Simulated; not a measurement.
# Zr2Se2Ge2, PBE: a self-consistent calculation at fixed positions

Program: an electronic-structure code (development build), plane waves with its own PAW datasets. The cell matches entry 1527644 of the Crystallography Open Database, at 1.044 times its volume per atom.

## Input

Lengths are in Å, energies in eV and positions fractional. Keys for the starting density, mixing and convergence are left out.

```yaml
crystal:
  lattice:
    - [3.759959, 0.0, 0.0]
    - [0.0, 3.759959, 0.0]
    - [0.0, 0.0, 8.391426]
  atoms:
    - { symbol: Zr, position: [0.0, 0.5, 0.263] }
    - { symbol: Zr, position: [0.5, 0.0, 0.737] }
    - { symbol: Se, position: [0.0, 0.5, 0.62] }
    - { symbol: Se, position: [0.5, 0.0, 0.38] }
    - { symbol: Ge, position: [0.0, 0.0, 0.0] }
    - { symbol: Ge, position: [0.5, 0.5, 0.0] }
kpoints:
  mp_grid: { grid: [5, 5, 2], shift: [0.5, 0.5, 0.5] }
magnetization:
  spin_polarized: false
scf:
  occupations: { method: fermi_dirac }
  lower_state_search: "off"
hamiltonian:
  pseudopotentials: { kind: paw }
  xc: pbe
basis:
  ecutwfc: 420
```

## Result

- Free energy: -27902.0836 eV per cell, -4650.3473 eV per atom (its zero depends on the PAW datasets)
- Energy extrapolated to zero smearing: -27902.0504 eV per cell
- Valence electrons: 84
- k-points at the start of the run: 6
- Spin: not polarised

Electrons near each atom are the smooth valence density's integral over a sphere (radii in Å: Zr 1.40, Se 1.40, Ge 1.40). The spheres may overlap, only waves up to 11 Å⁻¹ are summed, and the values aren't ionic charges.

| Atom | Electrons |
|---|---|
| Zr 1 | 9.94 |
| Zr 2 | 9.94 |
| Se 3 | 15.14 |
| Se 4 | 15.14 |
| Ge 5 | 13.15 |
| Ge 6 | 13.15 |

Long-wave Fourier components of the smooth valence density, as its integral over the cell times exp(-iG·r), in electrons:

| h k l | d, Å | Re | Im |
|---|---|---|---|
| 0 0 1 | 8.391 | 2.66 | 0.00 |
| 0 0 2 | 4.196 | 8.43 | 0.00 |
| 0 1 1 | 3.431 | 0.00 | -2.64 |
| 0 1 -1 | 3.431 | 0.00 | 2.64 |
| 1 0 1 | 3.431 | 0.00 | 2.64 |
| 1 0 -1 | 3.431 | 0.00 | -2.64 |
| 0 1 2 | 2.800 | 0.00 | 19.1 |
| 0 1 -2 | 2.800 | 0.00 | -19.1 |
| 1 0 2 | 2.800 | 0.00 | -19.1 |
| 1 0 -2 | 2.800 | 0.00 | 19.1 |
| 0 0 3 | 2.797 | 34.1 | 0.00 |
| 1 1 0 | 2.659 | -12.1 | 0.00 |
| 1 -1 0 | 2.659 | -12.1 | 0.00 |
| 1 1 1 | 2.534 | 32.3 | 0.00 |

This state isn't known to be the ground state.
